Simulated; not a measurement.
# Au2Yb2Sb2, a composed functional: a self-consistent calculation at fixed positions

Program: an electronic-structure code (development build), plane waves with its own PAW datasets. The cell matches entry 1510288 of the Crystallography Open Database, at 0.981 times its volume per atom.

## Input

Lengths are in Å, energies in eV and positions fractional. Keys for the starting density, mixing and convergence are left out.

```yaml
crystal:
  lattice:
    - [4.60770563, 0.0, 0.0]
    - [-2.30385281, 3.9903939, 0.0]
    - [0.0, 0.0, 7.67941002]
  atoms:
    - { symbol: Au, position: [0.3333, 0.6667, 0.0462] }
    - { symbol: Au, position: [0.6666, 0.3333, 0.5462] }
    - { symbol: Yb, position: [0.0, 0.0, 0.25] }
    - { symbol: Yb, position: [0.0, 0.0, 0.75] }
    - { symbol: Sb, position: [0.3333, 0.6667, 0.4733] }
    - { symbol: Sb, position: [0.6666, 0.3333, 0.9733] }
kpoints:
  mp_grid: { grid: [5, 5, 3], shift: [0.0, 0.0, 0.0] }
magnetization:
  spin_polarized: false
scf:
  occupations: { method: fermi_dirac }
  lower_state_search: "off"
hamiltonian:
  pseudopotentials: { kind: paw }
  xc: { exchange: rpbe, correlation: pbe }
basis:
  ecutwfc: 420
```

## Result

- Free energy: -66932.0192 eV per cell, -11155.3365 eV per atom (its zero depends on the PAW datasets)
- Energy extrapolated to zero smearing: -66931.9496 eV per cell
- Valence electrons: 116
- k-points at the start of the run: 24
- Spin: not polarised

Electrons near each atom are the smooth valence density's integral over a sphere (radii in Å: Au 1.40, Yb 1.40, Sb 1.40). The spheres may overlap, only waves up to 11 Å⁻¹ are summed, and the values aren't ionic charges.

| Atom | Electrons |
|---|---|
| Au 1 | 17.97 |
| Au 2 | 17.97 |
| Yb 3 | 22.05 |
| Yb 4 | 22.05 |
| Sb 5 | 13.26 |
| Sb 6 | 13.26 |

Long-wave Fourier components of the smooth valence density, as its integral over the cell times exp(-iG·r), in electrons:

| h k l | d, Å | Re | Im |
|---|---|---|---|
| 0 1 0 | 3.990 | 12.6 | 0.00 |
| 1 0 0 | 3.990 | 12.6 | -0.01 |
| 1 -1 0 | 3.990 | 12.6 | -0.01 |
| 0 0 2 | 3.840 | 6.15 | -8.38 |
| 0 1 1 | 3.541 | 9.55 | 4.91 |
| 0 1 -1 | 3.541 | -9.55 | 4.91 |
| 1 0 1 | 3.541 | -9.55 | -4.91 |
| 1 0 -1 | 3.541 | 9.55 | -4.90 |
| 1 -1 1 | 3.541 | 9.55 | 4.91 |
| 1 -1 -1 | 3.541 | -9.55 | 4.90 |
| 0 1 2 | 2.767 | -48.1 | 3.18 |
| 0 1 -2 | 2.767 | -48.1 | -3.18 |
| 1 -1 2 | 2.767 | -48.1 | 3.18 |
| 1 -1 -2 | 2.767 | -48.1 | -3.19 |

This state isn't known to be the ground state.
